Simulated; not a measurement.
# La2Fe2P2O2, revPBE: a self-consistent calculation at fixed positions

Program: an electronic-structure code (development build), plane waves with its own PAW datasets. The cell is a known structure type with other elements put in, then strained and with its atoms displaced. It was generated, and needn't be a real material.

## Input

Lengths are in Å, energies in eV and positions fractional. Keys for the starting density, mixing and convergence are left out.

```yaml
crystal:
  lattice:
    - [4.033167, -0.029374, -8.8e-05]
    - [-0.029374, 3.998507, -0.006012]
    - [-0.000191, -0.013022, 8.708301]
  atoms:
    - { symbol: La, position: [0.266425, 0.261721, 0.140198] }
    - { symbol: La, position: [0.80005, 0.665315, 0.830498] }
    - { symbol: Fe, position: [0.784004, 0.246307, 0.495433], spin: 4, spin_axis: [-0.44259, -0.30298, -0.84399] }
    - { symbol: Fe, position: [0.182327, 0.730882, 0.515725], spin: 4, spin_axis: [-0.48192, -0.86299, 0.15167] }
    - { symbol: P, position: [0.253477, 0.279821, 0.675949] }
    - { symbol: P, position: [0.795983, 0.72166, 0.336113] }
    - { symbol: O, position: [0.731745, 0.255798, 0.024832] }
    - { symbol: O, position: [0.192422, 0.760505, 0.000146] }
kpoints:
  mp_grid: { grid: [5, 5, 2], shift: [0.5, 0.0, 0.0] }
magnetization:
  noncollinear: true
  spin_orbit: false
scf:
  occupations: { method: fermi_dirac }
hamiltonian:
  pseudopotentials: { kind: paw }
  xc: revpbe
basis:
  ecutwfc: 420
```

## Result

- Free energy: -24142.7530 eV per cell, -3017.8441 eV per atom (its zero depends on the PAW datasets)
- Energy extrapolated to zero smearing: -24142.6855 eV per cell
- Valence electrons: 76
- k-points at the start of the run: 26
- Spin: spinor wavefunctions
- Total spin moment of the cell: about (0.0, 0.0, -0.1) μB

Electrons near each atom are the smooth valence density's integral over a sphere (radii in Å: La 1.40, Fe 1.40, P 1.39, O 0.95). The spheres may overlap, only waves up to 11 Å⁻¹ are summed, and the values aren't ionic charges. The spin moments are the program's own, under a smooth weight round each atom that overlaps its neighbours', so an atom can show some of a neighbour's spin and they needn't add up to the total.

| Atom | Electrons | Spin moment (x, y, z), μB |
|---|---|---|
| La 1 | 8.43 | 0.00, 0.00, 0.00 |
| La 2 | 8.36 | 0.00, 0.00, 0.00 |
| Fe 3 | 15.54 | -0.02, 1.00, -2.06 |
| Fe 4 | 15.71 | 0.01, -0.95, 1.94 |
| P 5 | 4.69 | 0.00, -0.01, 0.01 |
| P 6 | 4.64 | 0.00, -0.01, 0.02 |
| O 7 | 5.72 | 0.00, 0.00, 0.01 |
| O 8 | 5.71 | 0.00, 0.00, 0.00 |

Long-wave Fourier components of the smooth valence density, as its integral over the cell times exp(-iG·r), in electrons:

| h k l | d, Å | Re | Im |
|---|---|---|---|
| 0 0 1 | 8.708 | -12.4 | 1.30 |
| 0 0 2 | 4.354 | 29.0 | -4.23 |
| 1 0 0 | 4.033 | 11.5 | 0.77 |
| 0 1 0 | 3.998 | -5.72 | -0.90 |
| 1 0 -1 | 3.660 | -4.61 | -3.49 |
| 1 0 1 | 3.659 | -8.57 | 0.04 |
| 0 1 -1 | 3.638 | 6.47 | 1.11 |
| 0 1 1 | 3.629 | -5.92 | -3.45 |
| 1 0 -2 | 2.959 | 18.5 | -1.21 |
| 1 0 2 | 2.959 | -3.84 | 1.31 |
| 0 1 -2 | 2.949 | 8.71 | 0.21 |
| 0 1 2 | 2.941 | -7.55 | -1.89 |
| 0 0 3 | 2.903 | -17.2 | -2.18 |
| 1 -1 0 | 2.860 | -20.5 | -6.62 |

This state isn't known to be the ground state.
